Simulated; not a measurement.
# B4COCl6, PBEsol: a self-consistent calculation at fixed positions

Program: an electronic-structure code (development build), plane waves with its own PAW datasets. The cell is strained, with displaced atoms. It was generated, and needn't be a real material.

## Input

Lengths are in Å, energies in eV and positions fractional. Keys for the starting density, mixing and convergence are left out.

```yaml
crystal:
  lattice:
    - [5.584187, 3.225415, 2.719929]
    - [-5.499144, 3.323338, 2.407788]
    - [0.127325, -6.578857, 2.602177]
  atoms:
    - { symbol: B, position: [0.282181, 0.273872, 0.264472] }
    - { symbol: B, position: [0.316735, 0.302219, 0.075541] }
    - { symbol: B, position: [0.049255, 0.304111, 0.303547] }
    - { symbol: B, position: [0.310119, 0.076441, 0.323313] }
    - { symbol: C, position: [0.50618, 0.499522, 0.503454] }
    - { symbol: O, position: [0.650389, 0.655644, 0.643979] }
    - { symbol: Cl, position: [0.107992, 0.128509, 0.794111] }
    - { symbol: Cl, position: [0.795729, 0.123702, 0.121398] }
    - { symbol: Cl, position: [0.120485, 0.808489, 0.129758] }
    - { symbol: Cl, position: [0.541178, 0.543009, 0.083539] }
    - { symbol: Cl, position: [0.079584, 0.539102, 0.545155] }
    - { symbol: Cl, position: [0.543259, 0.077083, 0.532115] }
kpoints:
  mp_grid: { grid: [3, 3, 3], shift: [0.5, 0.0, 0.0] }
magnetization:
  spin_polarized: false
scf:
  occupations: { method: fermi_dirac, width: 0.0308 }
  lower_state_search: "off"
hamiltonian:
  pseudopotentials: { kind: paw }
  xc: pbesol
basis:
  ecutwfc: 420
```

## Result

- Free energy: -7786.4271 eV per cell, -648.8689 eV per atom (its zero depends on the PAW datasets)
- Energy extrapolated to zero smearing: -7786.4271 eV per cell
- Valence electrons: 64
- k-points at the start of the run: 14
- Spin: not polarised

Electrons near each atom are the smooth valence density's integral over a sphere (radii in Å: B 1.15, C 1.06, O 0.95, Cl 1.28). The spheres may overlap, only waves up to 11 Å⁻¹ are summed, and the values aren't ionic charges.

| Atom | Electrons |
|---|---|
| B 1 | 3.70 |
| B 2 | 3.19 |
| B 3 | 3.27 |
| B 4 | 3.30 |
| C 5 | 4.80 |
| O 6 | 5.95 |
| Cl 7 | 6.26 |
| Cl 8 | 6.39 |
| Cl 9 | 6.36 |
| Cl 10 | 6.22 |
| Cl 11 | 6.27 |
| Cl 12 | 6.23 |

Long-wave Fourier components of the smooth valence density, as its integral over the cell times exp(-iG·r), in electrons:

| h k l | d, Å | Re | Im |
|---|---|---|---|
| 1 0 0 | 6.147 | -2.30 | -4.85 |
| 0 0 1 | 6.098 | -3.09 | -6.34 |
| 0 1 0 | 5.898 | -2.05 | -6.00 |
| 0 1 -1 | 5.691 | 8.71 | 0.03 |
| 1 0 -1 | 5.606 | 8.87 | -0.95 |
| 1 -1 0 | 5.535 | 8.90 | 0.48 |
| 1 -1 1 | 4.214 | 6.30 | 3.97 |
| 1 1 -1 | 4.139 | 7.59 | 4.23 |
| 1 -1 -1 | 3.992 | 8.42 | -3.61 |
| 1 0 1 | 3.654 | 1.20 | -0.78 |
| 1 1 0 | 3.586 | 1.29 | -1.82 |
| 0 1 1 | 3.526 | 0.92 | -2.22 |
| 0 1 -2 | 3.395 | -14.0 | -1.56 |
| 2 -1 0 | 3.343 | -14.0 | 1.59 |

This state isn't known to be the ground state.
